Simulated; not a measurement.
# Bi2O6Ag2, a composed functional: a self-consistent calculation at fixed positions

Program: an electronic-structure code (development build), plane waves with its own PAW datasets. The cell is a known structure type with other elements put in, at an estimated volume. It was generated, and needn't be a real material.

## Input

Lengths are in Å, energies in eV and positions fractional. Keys for the starting density, mixing and convergence are left out.

```yaml
crystal:
  lattice:
    - [2.735124, 4.737368, 0.0]
    - [-2.735124, 4.737368, 0.0]
    - [0.0, -3.158245, 4.543173]
  atoms:
    - { symbol: Bi, position: [0.0, 0.0, 0.0] }
    - { symbol: Bi, position: [0.5, 0.5, 0.5] }
    - { symbol: O, position: [0.4907, 0.4354, 0.8743] }
    - { symbol: O, position: [0.9482, 0.4907, 0.8743] }
    - { symbol: O, position: [0.4354, 0.9482, 0.8743] }
    - { symbol: O, position: [0.4482, 0.9354, 0.3743] }
    - { symbol: O, position: [0.9354, 0.9907, 0.3743] }
    - { symbol: O, position: [0.9907, 0.4482, 0.3743] }
    - { symbol: Ag, position: [0.2222, 0.2222, 0.6666] }
    - { symbol: Ag, position: [0.7222, 0.7222, 0.1666] }
kpoints:
  mp_grid: { grid: [4, 4, 4], shift: [0.0, 0.0, 0.0] }
magnetization:
  spin_polarized: false
scf:
  occupations: { method: fermi_dirac, width: 0.0972 }
  lower_state_search: "off"
hamiltonian:
  pseudopotentials: { kind: paw }
  xc:
    exchange: { pbe: { weight: 1.0, kappa: 0.9, mu: 0.2669 } }
    correlation: pbesol
basis:
  ecutwfc: 420
```

## Result

- Free energy: -43694.2974 eV per cell, -4369.4297 eV per atom (its zero depends on the PAW datasets)
- Energy extrapolated to zero smearing: -43694.2428 eV per cell
- Valence electrons: 104
- k-points at the start of the run: 13
- Spin: not polarised

Electrons near each atom are the smooth valence density's integral over a sphere (radii in Å: Bi 1.40, O 0.95, Ag 1.40). The spheres may overlap, only waves up to 11 Å⁻¹ are summed, and the values aren't ionic charges.

| Atom | Electrons |
|---|---|
| Bi 1 | 12.64 |
| Bi 2 | 12.64 |
| O 3 | 5.76 |
| O 4 | 5.76 |
| O 5 | 5.76 |
| O 6 | 5.76 |
| O 7 | 5.76 |
| O 8 | 5.76 |
| Ag 9 | 19.37 |
| Ag 10 | 19.37 |

Long-wave Fourier components of the smooth valence density, as its integral over the cell times exp(-iG·r), in electrons:

| h k l | d, Å | Re | Im |
|---|---|---|---|
| 1 1 0 | 3.890 | -15.7 | -16.0 |
| 0 1 -1 | 3.890 | -15.7 | 16.0 |
| 1 0 -1 | 3.890 | -15.7 | 16.0 |
| 0 1 1 | 2.766 | 27.3 | 8.59 |
| 1 0 1 | 2.766 | 27.3 | 8.59 |
| 1 1 -2 | 2.766 | 27.3 | -8.59 |
| 1 2 -1 | 2.735 | 28.8 | 0.00 |
| 1 -1 0 | 2.735 | 28.8 | 0.00 |
| 2 1 -1 | 2.735 | 28.8 | 0.00 |
| 1 2 0 | 2.343 | 3.60 | -3.54 |
| 1 2 -2 | 2.343 | -3.60 | -3.54 |
| 1 -1 1 | 2.343 | 3.60 | -3.54 |
| 1 -1 -1 | 2.343 | -3.60 | -3.54 |
| 2 1 0 | 2.343 | -3.60 | 3.54 |

This state isn't known to be the ground state.
